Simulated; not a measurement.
# PtCo2As2, HSE06: a self-consistent calculation at fixed positions

Program: an electronic-structure code (development build), plane waves with its own PAW datasets. The cell is a known structure type with other elements put in, then strained and with its atoms displaced. It was generated, and needn't be a real material.

## Input

Lengths are in Å, energies in eV and positions fractional. Keys for the starting density, mixing and convergence are left out.

```yaml
crystal:
  lattice:
    - [0.03623, 3.655259, 0.008661]
    - [3.576261, 0.03623, -0.007195]
    - [1.816786, 1.833057, -5.3101]
  atoms:
    - { symbol: Pt, position: [0.028989, 0.027215, 0.00052] }
    - { symbol: Co, position: [0.729113, 0.236727, 0.495741], spin: 3.0 }
    - { symbol: Co, position: [0.240202, 0.745435, 0.510027], spin: 3.0 }
    - { symbol: As, position: [0.381833, 0.330163, 0.277171] }
    - { symbol: As, position: [0.632521, 0.631942, 0.714879] }
kpoints:
  mp_grid: { grid: [5, 5, 4], shift: [0, 0, 0] }
magnetization:
  spin_polarized: true
scf:
  occupations: { method: fermi_dirac }
hamiltonian:
  pseudopotentials: { kind: paw }
  xc: hse06
basis:
  ecutwfc: 420
```

## Result

- Free energy: -32484.9391 eV per cell, -6496.9878 eV per atom (its zero depends on the PAW datasets)
- Energy extrapolated to zero smearing: -32484.9167 eV per cell
- Valence electrons: 82
- k-points at the start of the run: 51
- Spin: collinear
- Total spin moment of the cell: about 0.1 μB

Electrons near each atom are the smooth valence density's integral over a sphere (radii in Å: Pt 1.40, Co 1.39, As 1.40). The spheres may overlap, only waves up to 11 Å⁻¹ are summed, and the values aren't ionic charges. The spin moments are the program's own, from other spheres that don't overlap.

| Atom | Electrons | Spin moment, μB |
|---|---|---|
| Pt 1 | 16.81 | -0.05 |
| Co 2 | 17.95 | 0.12 |
| Co 3 | 17.91 | 0.11 |
| As 4 | 14.89 | -0.01 |
| As 5 | 14.97 | -0.01 |

Long-wave Fourier components of the smooth valence density, as its integral over the cell times exp(-iG·r), in electrons:

| h k l | d, Å | Re | Im |
|---|---|---|---|
| 0 0 1 | 5.311 | -20.5 | 0.38 |
| 1 0 0 | 3.461 | -4.26 | -1.63 |
| 1 0 1 | 3.451 | 2.08 | -1.84 |
| 0 1 1 | 3.393 | -4.63 | -4.30 |
| 0 1 0 | 3.385 | 0.19 | -3.51 |
| 0 0 2 | 2.655 | 16.3 | -1.78 |
| 1 1 1 | 2.582 | 3.60 | -4.63 |
| 1 0 -1 | 2.549 | 23.7 | -2.73 |
| 1 0 2 | 2.537 | 22.5 | -1.84 |
| 1 -1 0 | 2.531 | 3.31 | -3.92 |
| 0 1 2 | 2.521 | 26.4 | 0.95 |
| 0 1 -1 | 2.511 | 25.2 | 0.00 |
| 1 1 0 | 2.322 | 26.3 | 0.26 |
| 1 1 2 | 2.322 | 25.2 | -0.85 |

This state isn't known to be the ground state.
